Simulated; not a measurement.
# F10Rh2Si2, a composed functional: a self-consistent calculation at fixed positions

Program: an electronic-structure code (development build), plane waves with its own PAW datasets. The cell is a known structure type with other elements put in, then strained and with its atoms displaced. It was generated, and needn't be a real material.

## Input

Lengths are in Å, energies in eV and positions fractional. Keys for the starting density, mixing and convergence are left out.

```yaml
crystal:
  lattice:
    - [6.756953, 0.127072, -0.002867]
    - [0.127072, 7.003426, 0.098238]
    - [-0.001717, 0.058824, 3.976082]
  atoms:
    - { symbol: F, position: [0.315119, 0.58634, 0.206458] }
    - { symbol: F, position: [0.91497, 0.309002, 0.200131] }
    - { symbol: F, position: [0.186191, 0.909362, 0.194492] }
    - { symbol: F, position: [0.592073, 0.186896, 0.199739] }
    - { symbol: F, position: [0.685704, 0.410783, 0.805223] }
    - { symbol: F, position: [0.09237, 0.681079, 0.814008] }
    - { symbol: F, position: [0.814597, 0.092237, 0.810676] }
    - { symbol: F, position: [0.41459, 0.814179, 0.800251] }
    - { symbol: F, position: [0.246443, 0.251316, 0.696589] }
    - { symbol: F, position: [0.752428, 0.751133, 0.307761] }
    - { symbol: Rh, position: [0.254615, 0.253584, 0.188444] }
    - { symbol: Rh, position: [0.755377, 0.748794, 0.810407] }
    - { symbol: Si, position: [0.253989, 0.752419, 0.004783] }
    - { symbol: Si, position: [0.751088, 0.242372, 0.005125] }
kpoints:
  mp_grid: { grid: [3, 3, 5], shift: [0.0, 0.0, 0.5] }
magnetization:
  spin_polarized: false
scf:
  occupations: { method: gaussian, width: 0.0176 }
  lower_state_search: "off"
hamiltonian:
  pseudopotentials: { kind: paw }
  xc: { exchange: r2scan, correlation: pbesol }
basis:
  ecutwfc: 500
```

## Result

- Free energy: -22239.0963 eV per cell, -1588.5069 eV per atom (its zero depends on the PAW datasets)
- Energy extrapolated to zero smearing: -22239.0954 eV per cell
- Valence electrons: 112
- k-points at the start of the run: 23
- Spin: not polarised

Electrons near each atom are the smooth valence density's integral over a sphere (radii in Å: F 0.96, Rh 1.40, Si 1.40). The spheres may overlap, only waves up to 11 Å⁻¹ are summed, and the values aren't ionic charges.

| Atom | Electrons |
|---|---|
| F 1 | 6.97 |
| F 2 | 6.96 |
| F 3 | 6.98 |
| F 4 | 7.01 |
| F 5 | 6.96 |
| F 6 | 6.97 |
| F 7 | 7.01 |
| F 8 | 6.97 |
| F 9 | 6.80 |
| F 10 | 6.80 |
| Rh 11 | 16.24 |
| Rh 12 | 16.23 |
| Si 13 | 12.70 |
| Si 14 | 13.16 |

Long-wave Fourier components of the smooth valence density, as its integral over the cell times exp(-iG·r), in electrons:

| h k l | d, Å | Re | Im |
|---|---|---|---|
| 0 1 0 | 6.998 | -0.52 | -0.34 |
| 1 0 0 | 6.753 | 0.25 | -0.01 |
| 1 1 0 | 4.952 | -11.9 | 1.10 |
| 1 -1 0 | 4.772 | 11.9 | 0.36 |
| 0 0 1 | 3.975 | 24.8 | -0.40 |
| 0 1 1 | 3.500 | -19.6 | -0.26 |
| 0 2 0 | 3.499 | -44.5 | 0.06 |
| 1 0 -1 | 3.428 | 20.2 | -0.36 |
| 1 0 1 | 3.423 | -19.1 | 0.45 |
| 0 1 -1 | 3.414 | 19.6 | -0.14 |
| 2 0 0 | 3.377 | -43.4 | 1.10 |
| 1 2 0 | 3.155 | 0.54 | -1.07 |
| 1 1 1 | 3.129 | 5.70 | 0.05 |
| 2 1 0 | 3.086 | -0.12 | 0.26 |

This state isn't known to be the ground state.
